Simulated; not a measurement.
# Pt2Cs2S6Zn2, a composed functional: a self-consistent calculation at fixed positions

Program: an electronic-structure code (development build), plane waves with its own PAW datasets. The cell is a known structure type with other elements put in, then strained and with its atoms displaced. It was generated, and needn't be a real material.

## Input

Lengths are in Å, energies in eV and positions fractional. Keys for the starting density, mixing and convergence are left out.

```yaml
crystal:
  lattice:
    - [3.952334, 0.024698, 0.070028]
    - [1.928721, -7.569094, 0.138657]
    - [-0.184695, 0.142299, -9.986004]
  atoms:
    - { symbol: Pt, position: [0.002776, 0.996092, 0.999037] }
    - { symbol: Pt, position: [0.99863, 0.017102, 0.489655] }
    - { symbol: Cs, position: [0.77772, 0.516885, 0.734577] }
    - { symbol: Cs, position: [0.286982, 0.489552, 0.259489] }
    - { symbol: S, position: [0.440388, 0.206912, 0.967141] }
    - { symbol: S, position: [0.610739, 0.782146, 0.418529] }
    - { symbol: S, position: [0.593597, 0.752498, 0.043533] }
    - { symbol: S, position: [0.398864, 0.224086, 0.531918] }
    - { symbol: S, position: [0.093705, 0.886924, 0.759431] }
    - { symbol: S, position: [0.961485, 0.075819, 0.242878] }
    - { symbol: Zn, position: [0.419809, 0.09264, 0.765637] }
    - { symbol: Zn, position: [0.539959, 0.919812, 0.237933] }
kpoints:
  mp_grid: { grid: [5, 3, 2], shift: [0.5, 0.5, 0.0] }
magnetization:
  spin_polarized: false
scf:
  occupations: { method: fermi_dirac, width: 0.0354 }
  lower_state_search: "off"
hamiltonian:
  pseudopotentials: { kind: paw }
  xc:
    exchange: { pbe: { weight: 1.0, kappa: 0.691, mu: 0.1835 } }
    correlation: pbesol
basis:
  ecutwfc: 420
```

## Result

- Free energy: -48246.7757 eV per cell, -4020.5646 eV per atom (its zero depends on the PAW datasets)
- Energy extrapolated to zero smearing: -48246.7549 eV per cell
- Valence electrons: 114
- k-points at the start of the run: 16
- Spin: not polarised

Electrons near each atom are the smooth valence density's integral over a sphere (radii in Å: Pt 1.40, Cs 1.40, S 1.32, Zn 1.40). The spheres may overlap, only waves up to 11 Å⁻¹ are summed, and the values aren't ionic charges.

| Atom | Electrons |
|---|---|
| Pt 1 | 16.83 |
| Pt 2 | 16.70 |
| Cs 3 | 6.69 |
| Cs 4 | 6.69 |
| S 5 | 5.32 |
| S 6 | 5.33 |
| S 7 | 5.20 |
| S 8 | 5.21 |
| S 9 | 5.27 |
| S 10 | 5.45 |
| Zn 11 | 11.40 |
| Zn 12 | 11.85 |

Long-wave Fourier components of the smooth valence density, as its integral over the cell times exp(-iG·r), in electrons:

| h k l | d, Å | Re | Im |
|---|---|---|---|
| 0 0 1 | 9.978 | 1.89 | -3.07 |
| 0 1 0 | 7.579 | 49.6 | -0.55 |
| 0 1 -1 | 6.119 | -7.12 | 4.63 |
| 0 1 1 | 5.955 | 12.8 | 0.58 |
| 0 0 2 | 4.989 | 3.17 | 3.79 |
| 0 1 -2 | 4.222 | 15.5 | -6.59 |
| 0 1 2 | 4.114 | 15.8 | 0.32 |
| 1 0 0 | 3.835 | 2.71 | -2.54 |
| 1 1 0 | 3.810 | 4.32 | -2.94 |
| 0 2 0 | 3.789 | 31.8 | -3.96 |
| 1 0 -1 | 3.614 | -5.72 | -2.27 |
| 1 1 -1 | 3.611 | -1.00 | 2.61 |
| 0 2 -1 | 3.576 | -12.2 | 3.68 |
| 1 0 1 | 3.546 | 1.72 | 1.95 |

This state isn't known to be the ground state.
